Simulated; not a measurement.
# Au4Pb2Cl4, Hartree-Fock: a self-consistent calculation at fixed positions

Program: an electronic-structure code (development build), plane waves with its own PAW datasets. The cell is a known structure type with other elements put in, at an estimated volume. It was generated, and needn't be a real material.

## Input

Lengths are in Å, energies in eV and positions fractional. Keys for the starting density, mixing and convergence are left out.

```yaml
crystal:
  lattice:
    - [3.406519, 0.0, 0.0]
    - [1.703259, -5.984617, 0.0]
    - [0.0, 0.0, -11.808086]
  atoms:
    - { symbol: Au, position: [0.22403, 0.55194, 0.75] }
    - { symbol: Au, position: [0.77597, 0.44806, 0.25] }
    - { symbol: Au, position: [0.0, 0.0, 0.0] }
    - { symbol: Au, position: [0.0, 0.0, 0.5] }
    - { symbol: Pb, position: [0.47665, 0.0467, 0.75] }
    - { symbol: Pb, position: [0.52335, 0.9533, 0.25] }
    - { symbol: Cl, position: [0.20138, 0.59724, 0.95605] }
    - { symbol: Cl, position: [0.79862, 0.40276, 0.45605] }
    - { symbol: Cl, position: [0.79862, 0.40276, 0.04395] }
    - { symbol: Cl, position: [0.20138, 0.59724, 0.54395] }
kpoints:
  mp_grid: { grid: [3, 2, 1], shift: [0, 0, 0] }
magnetization:
  spin_polarized: false
scf:
  occupations: { method: fermi_dirac }
hamiltonian:
  pseudopotentials: { kind: paw }
  xc: hf
basis:
  ecutwfc: 420
```

## Result

The hybrid ran on the mesh above. Its free energy and density were then corrected to a 6×3×2 mesh, by adding the change that a PBE run showed between the two meshes.

- Free energy: -79865.3196 eV per cell, -7986.5320 eV per atom (its zero depends on the PAW datasets)
- Valence electrons: 132
- k-points at the start of the run: 4
- Spin: not polarised

Electrons near each atom are the smooth valence density's integral over a sphere (radii in Å: Au 1.40, Pb 1.40, Cl 1.28). The spheres may overlap, only waves up to 11 Å⁻¹ are summed, and the values aren't ionic charges.

| Atom | Electrons |
|---|---|
| Au 1 | 17.74 |
| Au 2 | 17.74 |
| Au 3 | 17.73 |
| Au 4 | 17.73 |
| Pb 5 | 11.88 |
| Pb 6 | 11.88 |
| Cl 7 | 6.48 |
| Cl 8 | 6.48 |
| Cl 9 | 6.48 |
| Cl 10 | 6.48 |

Long-wave Fourier components of the smooth valence density, as its integral over the cell times exp(-iG·r), in electrons:

| h k l | d, Å | Re | Im |
|---|---|---|---|
| 0 1 0 | 5.985 | 4.80 | 0.00 |
| 0 0 2 | 5.904 | -3.28 | 0.00 |
| 0 1 1 | 5.338 | -7.45 | 0.00 |
| 0 1 -1 | 5.338 | 7.45 | 0.00 |
| 0 1 2 | 4.203 | 24.4 | 0.00 |
| 0 1 -2 | 4.203 | 24.4 | 0.00 |
| 0 1 3 | 3.288 | -3.77 | 0.00 |
| 0 1 -3 | 3.288 | 3.77 | 0.00 |
| 1 0 0 | 3.276 | 18.6 | 0.00 |
| 1 1 0 | 3.276 | 18.7 | 0.00 |
| 1 0 1 | 3.157 | 30.2 | 0.00 |
| 1 0 -1 | 3.157 | -30.2 | 0.00 |
| 1 1 1 | 3.157 | -30.2 | 0.00 |
| 1 1 -1 | 3.157 | 30.2 | 0.00 |

This state isn't known to be the ground state.
